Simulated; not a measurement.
# NaN4P2, PBE: a self-consistent calculation at fixed positions

Program: an electronic-structure code (development build), plane waves with its own PAW datasets. The cell is a crystal's, with a point defect. It was generated, and needn't be a real material.

## Input

Lengths are in Å, energies in eV and positions fractional. Keys for the starting density, mixing and convergence are left out.

```yaml
crystal:
  lattice:
    - [-2.567238, 2.567364, 3.627396]
    - [2.518115, -2.53513, 3.569409]
    - [2.598229, 2.566121, -3.604421]
  atoms:
    - { symbol: Na, position: [0.539451, 0.539881, 0.049398] }
    - { symbol: "N", position: [0.409958, 0.263534, 0.381006] }
    - { symbol: "N", position: [0.797802, 0.114661, 0.151953] }
    - { symbol: "N", position: [0.874715, 0.031925, 0.645858] }
    - { symbol: "N", position: [0.97155, 0.649012, 0.878861] }
    - { symbol: P, position: [0.03524, 0.041107, 0.02338] }
    - { symbol: P, position: [0.729754, 0.267709, 0.570693] }
kpoints:
  mp_grid: { grid: [4, 4, 5], shift: [0.0, 0.0, 0.5] }
magnetization:
  spin_polarized: false
scf:
  occupations: { method: fermi_dirac }
  lower_state_search: "off"
hamiltonian:
  pseudopotentials: { kind: paw }
  xc: pbe
total_charge: -1
basis:
  ecutwfc: 420
```

## Result

- Free energy: -4527.2793 eV per cell, -646.7542 eV per atom (its zero depends on the PAW datasets)
- Energy extrapolated to zero smearing: -4527.2792 eV per cell
- Valence electrons: 40
- k-points at the start of the run: 42
- Spin: not polarised

Electrons near each atom are the smooth valence density's integral over a sphere (radii in Å: Na 1.40, N 1.02, P 1.39). The spheres may overlap, only waves up to 11 Å⁻¹ are summed, and the values aren't ionic charges.

| Atom | Electrons |
|---|---|
| Na 1 | 8.33 |
| N 2 | 5.58 |
| N 3 | 5.08 |
| N 4 | 5.47 |
| N 5 | 5.25 |
| P 6 | 7.47 |
| P 7 | 8.16 |

Long-wave Fourier components of the smooth valence density, as its integral over the cell times exp(-iG·r), in electrons:

| h k l | d, Å | Re | Im |
|---|---|---|---|
| 1 0 0 | 4.197 | -0.01 | 9.63 |
| 1 0 -1 | 4.197 | 2.33 | -6.70 |
| 0 1 -1 | 4.161 | -0.96 | 7.07 |
| 0 1 0 | 4.143 | -0.47 | -5.88 |
| 0 0 1 | 3.646 | 6.82 | -1.63 |
| 1 -1 0 | 3.602 | 8.22 | -0.11 |
| 1 1 -1 | 3.598 | 5.80 | -2.67 |
| 1 -1 1 | 2.567 | 4.13 | -2.13 |
| 2 0 -1 | 2.566 | 7.32 | -5.97 |
| 1 1 -2 | 2.565 | 7.80 | 9.46 |
| 1 -1 -1 | 2.558 | 3.21 | 2.56 |
| 1 1 0 | 2.557 | 8.86 | 4.73 |
| 0 2 -1 | 2.525 | 7.11 | -8.13 |
| 1 0 1 | 2.197 | -2.51 | 7.79 |

This state isn't known to be the ground state.
